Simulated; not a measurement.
# Na2S3SeCr2, a composed functional: a self-consistent calculation at fixed positions

Program: an electronic-structure code (development build), plane waves with its own PAW datasets. The cell is a crystal's, with a point defect. It was generated, and needn't be a real material.

## Input

Lengths are in Å, energies in eV and positions fractional. Keys for the starting density, mixing and convergence are left out.

```yaml
crystal:
  lattice:
    - [5.201421, 2.992596, 0.003316]
    - [-1.732421, 2.990195, -0.018001]
    - [-1.71352, 0.969433, 6.325018]
  atoms:
    - { symbol: Na, position: [0.237175, 0.279135, 0.562588] }
    - { symbol: Na, position: [0.808195, 0.785731, 0.490031] }
    - { symbol: S, position: [0.130179, 0.505406, 0.813951] }
    - { symbol: S, position: [0.587598, 0.118583, 0.784937] }
    - { symbol: S, position: [0.317108, 0.841222, 0.219308] }
    - { symbol: Se, position: [0.888507, 0.28696, 0.225657] }
    - { symbol: Cr, position: [0.020835, 0.033298, 0.987341] }
    - { symbol: Cr, position: [0.524274, 0.495043, 0.007533] }
kpoints:
  mp_grid: { grid: [3, 5, 3], shift: [0.0, 0.5, 0.5] }
magnetization:
  spin_polarized: false
scf:
  occupations: { method: fermi_dirac, width: 0.0694 }
  lower_state_search: "off"
hamiltonian:
  pseudopotentials: { kind: paw }
  xc:
    exchange: { pbe: { weight: 1.0, kappa: 0.749, mu: 0.1285 } }
    correlation: lyp
total_charge: -1
basis:
  ecutwfc: 420
```

## Result

- Free energy: -17708.8377 eV per cell, -2213.6047 eV per atom (its zero depends on the PAW datasets)
- Energy extrapolated to zero smearing: -17708.7439 eV per cell
- Valence electrons: 81
- k-points at the start of the run: 23
- Spin: not polarised

Electrons near each atom are the smooth valence density's integral over a sphere (radii in Å: Na 1.40, S 1.32, Se 1.40, Cr 1.40). The spheres may overlap, only waves up to 11 Å⁻¹ are summed, and the values aren't ionic charges.

| Atom | Electrons |
|---|---|
| Na 1 | 8.86 |
| Na 2 | 8.68 |
| S 3 | 5.98 |
| S 4 | 5.56 |
| S 5 | 5.54 |
| Se 6 | 15.49 |
| Cr 7 | 14.38 |
| Cr 8 | 13.57 |

Long-wave Fourier components of the smooth valence density, as its integral over the cell times exp(-iG·r), in electrons:

| h k l | d, Å | Re | Im |
|---|---|---|---|
| 0 0 1 | 6.334 | 15.7 | -6.75 |
| 1 0 0 | 5.928 | 11.7 | 3.48 |
| 1 0 -1 | 4.707 | -10.7 | 7.83 |
| 1 0 1 | 4.028 | 7.11 | -7.33 |
| 0 1 0 | 3.343 | -1.73 | -13.3 |
| 0 1 1 | 3.325 | -4.86 | -3.48 |
| 0 0 2 | 3.167 | 12.5 | -4.45 |
| 1 0 -2 | 2.993 | -0.32 | -3.29 |
| 2 0 0 | 2.964 | 7.67 | 5.78 |
| 1 1 0 | 2.958 | 9.90 | -7.33 |
| 1 -1 -1 | 2.958 | -0.96 | -9.39 |
| 1 -1 0 | 2.867 | 15.7 | 7.13 |
| 2 0 -1 | 2.860 | 11.1 | -7.06 |
| 1 1 1 | 2.846 | 14.0 | -19.2 |

This state isn't known to be the ground state.
